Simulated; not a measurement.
# Pd2LuSn2, PBE: a self-consistent calculation at fixed positions

Program: an electronic-structure code (development build), plane waves with its own PAW datasets. The cell is a known structure type with other elements put in, then strained and with its atoms displaced. It was generated, and needn't be a real material.

## Input

Lengths are in Å, energies in eV and positions fractional. Keys for the starting density, mixing and convergence are left out.

```yaml
crystal:
  lattice:
    - [0.007823, 4.476495, 0.009147]
    - [4.447945, 0.007823, 0.052008]
    - [2.167456, 2.23153, -5.192183]
  atoms:
    - { symbol: Pd, position: [0.825902, 0.300195, 0.449395] }
    - { symbol: Pd, position: [0.292838, 0.710826, 0.492235] }
    - { symbol: Lu, position: [0.992925, 0.995063, 0.931434] }
    - { symbol: Sn, position: [0.400872, 0.349449, 0.279336] }
    - { symbol: Sn, position: [0.621653, 0.624684, 0.774885] }
kpoints:
  mp_grid: { grid: [5, 4, 4], shift: [0.5, 0.0, 0.0] }
magnetization:
  spin_polarized: false
scf:
  occupations: { method: fermi_dirac }
  lower_state_search: "off"
hamiltonian:
  pseudopotentials: { kind: paw }
  xc: pbe
basis:
  ecutwfc: 420
```

## Result

- Free energy: -40727.8282 eV per cell, -8145.5656 eV per atom (its zero depends on the PAW datasets)
- Energy extrapolated to zero smearing: -40727.7848 eV per cell
- Valence electrons: 89
- k-points at the start of the run: 42
- Spin: not polarised

Electrons near each atom are the smooth valence density's integral over a sphere (radii in Å: Pd 1.40, Lu 1.40, Sn 1.40). The spheres may overlap, only waves up to 11 Å⁻¹ are summed, and the values aren't ionic charges.

| Atom | Electrons |
|---|---|
| Pd 1 | 17.57 |
| Pd 2 | 17.58 |
| Lu 3 | 22.73 |
| Sn 4 | 12.85 |
| Sn 5 | 12.51 |

Long-wave Fourier components of the smooth valence density, as its integral over the cell times exp(-iG·r), in electrons:

| h k l | d, Å | Re | Im |
|---|---|---|---|
| 0 0 1 | 5.222 | -10.9 | 3.46 |
| 0 1 0 | 4.126 | -1.21 | -0.15 |
| 1 0 0 | 4.120 | 6.97 | 0.96 |
| 1 0 1 | 4.108 | 6.06 | 12.0 |
| 0 1 1 | 4.058 | 6.58 | 10.8 |
| 1 1 1 | 3.160 | 9.21 | 11.1 |
| 1 -1 0 | 3.150 | 11.6 | 5.67 |
| 0 1 -1 | 2.773 | 34.9 | -5.35 |
| 1 0 -1 | 2.753 | 20.4 | -2.42 |
| 1 0 2 | 2.743 | 17.2 | 8.09 |
| 1 1 0 | 2.727 | 34.5 | -6.66 |
| 1 -1 1 | 2.713 | 32.0 | 4.61 |
| 0 1 2 | 2.711 | 19.4 | 9.89 |
| 1 1 2 | 2.681 | 29.8 | 12.2 |

This state isn't known to be the ground state.
